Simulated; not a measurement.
# Zn2As2O6Os, revPBE: a self-consistent calculation at fixed positions

Program: an electronic-structure code (development build), plane waves with its own PAW datasets. The cell is a crystal's, with a point defect. It was generated, and needn't be a real material.

## Input

Lengths are in Å, energies in eV and positions fractional. Keys for the starting density, mixing and convergence are left out.

```yaml
crystal:
  lattice:
    - [5.420578, 0.066777, 0.141739]
    - [-2.652458, 4.744572, -0.062743]
    - [-2.538443, 1.569365, 5.655107]
  atoms:
    - { symbol: Zn, position: [0.964116, 0.989463, 0.976691] }
    - { symbol: Zn, position: [0.490577, 0.476769, 0.50464] }
    - { symbol: As, position: [0.249507, 0.745176, 0.751269] }
    - { symbol: As, position: [0.756412, 0.255529, 0.259559] }
    - { symbol: O, position: [0.523547, 0.745084, 0.738256] }
    - { symbol: O, position: [0.195628, 0.025656, 0.737526] }
    - { symbol: O, position: [0.988547, 0.446502, 0.771204] }
    - { symbol: O, position: [0.46789, 0.273862, 0.229107] }
    - { symbol: O, position: [0.797689, 0.980397, 0.241096] }
    - { symbol: O, position: [0.022277, 0.500716, 0.28334] }
    - { symbol: Os, position: [0.57544, 0.6318, 0.12288] }
kpoints:
  mp_grid: { grid: [4, 4, 3], shift: [0.5, 0.5, 0.0] }
magnetization:
  spin_polarized: false
scf:
  occupations: { method: cold, width: 0.0362 }
  lower_state_search: "off"
hamiltonian:
  pseudopotentials: { kind: paw }
  xc: revpbe
basis:
  ecutwfc: 420
```

## Result

- Free energy: -31152.2533 eV per cell, -2832.0230 eV per atom (its zero depends on the PAW datasets)
- Energy extrapolated to zero smearing: -31152.2536 eV per cell
- Valence electrons: 106
- k-points at the start of the run: 24
- Spin: not polarised

Electrons near each atom are the smooth valence density's integral over a sphere (radii in Å: Zn 1.40, As 1.40, O 0.95, Os 1.40). The spheres may overlap, only waves up to 11 Å⁻¹ are summed, and the values aren't ionic charges.

| Atom | Electrons |
|---|---|
| Zn 1 | 11.33 |
| Zn 2 | 11.13 |
| As 3 | 17.69 |
| As 4 | 18.14 |
| O 5 | 5.99 |
| O 6 | 5.77 |
| O 7 | 5.90 |
| O 8 | 6.29 |
| O 9 | 5.86 |
| O 10 | 6.16 |
| Os 11 | 16.30 |

Long-wave Fourier components of the smooth valence density, as its integral over the cell times exp(-iG·r), in electrons:

| h k l | d, Å | Re | Im |
|---|---|---|---|
| 0 0 1 | 5.717 | 8.68 | -7.36 |
| 1 0 0 | 4.644 | -7.20 | 6.79 |
| 0 1 0 | 4.599 | -10.0 | 6.69 |
| 1 -1 -1 | 4.449 | 7.83 | 11.9 |
| 0 1 1 | 4.178 | -10.5 | 15.7 |
| 1 -1 0 | 4.174 | 4.07 | 7.79 |
| 1 0 -1 | 4.080 | -22.6 | -1.78 |
| 1 0 1 | 3.264 | 40.0 | 12.4 |
| 0 1 -1 | 3.187 | 34.3 | 0.34 |
| 1 -1 -2 | 3.089 | 37.2 | 10.5 |
| 0 0 2 | 2.859 | -27.9 | -5.34 |
| 1 -1 1 | 2.823 | 6.86 | -0.77 |
| 0 1 2 | 2.790 | 7.20 | 5.62 |
| 1 1 0 | 2.775 | 29.1 | -5.77 |

This state isn't known to be the ground state.
